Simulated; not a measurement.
# Cr2O6Bi2, PBE +U: a self-consistent calculation at fixed positions

Program: an electronic-structure code (development build), plane waves with its own PAW datasets. The cell is a known structure type with other elements put in, at an estimated volume. It was generated, and needn't be a real material.

## Input

Lengths are in Å, energies in eV and positions fractional. Keys for the starting density, mixing and convergence are left out.

```yaml
crystal:
  lattice:
    - [0.0, 3.88425282, 3.88425282]
    - [3.88425282, 0.0, 3.88425282]
    - [3.88425282, 3.88425282, 0.0]
  atoms:
    - { symbol: Cr, position: [0.0, 0.0, 0.0], spin: 3.0 }
    - { symbol: Cr, position: [0.5, 0.5, 0.5], spin: -3.0 }
    - { symbol: O, position: [0.75, 0.25, 0.25] }
    - { symbol: O, position: [0.25, 0.75, 0.75] }
    - { symbol: O, position: [0.25, 0.75, 0.25] }
    - { symbol: O, position: [0.75, 0.25, 0.75] }
    - { symbol: O, position: [0.25, 0.25, 0.75] }
    - { symbol: O, position: [0.75, 0.75, 0.25] }
    - { symbol: Bi, position: [0.25, 0.25, 0.25] }
    - { symbol: Bi, position: [0.75, 0.75, 0.75] }
kpoints:
  mp_grid: { grid: [4, 4, 4], shift: [0.0, 0.0, 0.0] }
magnetization:
  spin_polarized: true
scf:
  occupations: { method: fermi_dirac }
hamiltonian:
  pseudopotentials: { kind: paw }
  xc: pbe
  hubbard:
    projectors: all-electron-ortho-atomic
    sites: [{ species: Cr, l: d, u_eff: 1.74 }]
basis:
  ecutwfc: 420
```

## Result

- Free energy: -34950.4408 eV per cell, -3495.0441 eV per atom (its zero depends on the PAW datasets)
- Energy extrapolated to zero smearing: -34950.4238 eV per cell
- Valence electrons: 94
- k-points at the start of the run: 8
- Spin: collinear
- Total spin moment of the cell: about 0.0 μB

Electrons near each atom are the smooth valence density's integral over a sphere (radii in Å: Cr 1.40, O 0.95, Bi 1.40). The spheres may overlap, only waves up to 11 Å⁻¹ are summed, and the values aren't ionic charges. The spin moments are the program's own, from other spheres that don't overlap.

| Atom | Electrons | Spin moment, μB |
|---|---|---|
| Cr 1 | 14.47 | 2.28 |
| Cr 2 | 14.47 | -2.28 |
| O 3 | 5.69 | 0.00 |
| O 4 | 5.69 | 0.00 |
| O 5 | 5.69 | 0.00 |
| O 6 | 5.69 | 0.00 |
| O 7 | 5.69 | 0.00 |
| O 8 | 5.69 | 0.00 |
| Bi 9 | 12.39 | 0.00 |
| Bi 10 | 12.39 | 0.00 |

Long-wave Fourier components of the smooth valence density, as the integral over the cell of the density times exp(-iG·r), in electrons:

| h k l | d, Å | Re | Im |
|---|---|---|---|
| 0 1 1 | 3.884 | 12.1 | 0.00 |
| 1 0 1 | 3.884 | 12.1 | 0.00 |
| 1 1 0 | 3.884 | 12.1 | 0.00 |
| 0 1 -1 | 2.747 | 23.2 | 0.00 |
| 1 0 -1 | 2.747 | 23.2 | 0.00 |
| 1 1 2 | 2.747 | 23.2 | 0.00 |
| 1 2 1 | 2.747 | 23.2 | 0.00 |
| 1 -1 0 | 2.747 | 23.2 | 0.00 |
| 2 1 1 | 2.747 | 23.2 | 0.00 |
| 0 0 2 | 2.243 | -16.9 | 0.00 |
| 0 2 0 | 2.243 | -16.9 | 0.00 |
| 2 0 0 | 2.243 | -16.9 | 0.00 |
| 2 2 2 | 2.243 | -16.9 | 0.00 |
| 0 2 2 | 1.942 | 38.5 | 0.00 |

This state isn't known to be the ground state.
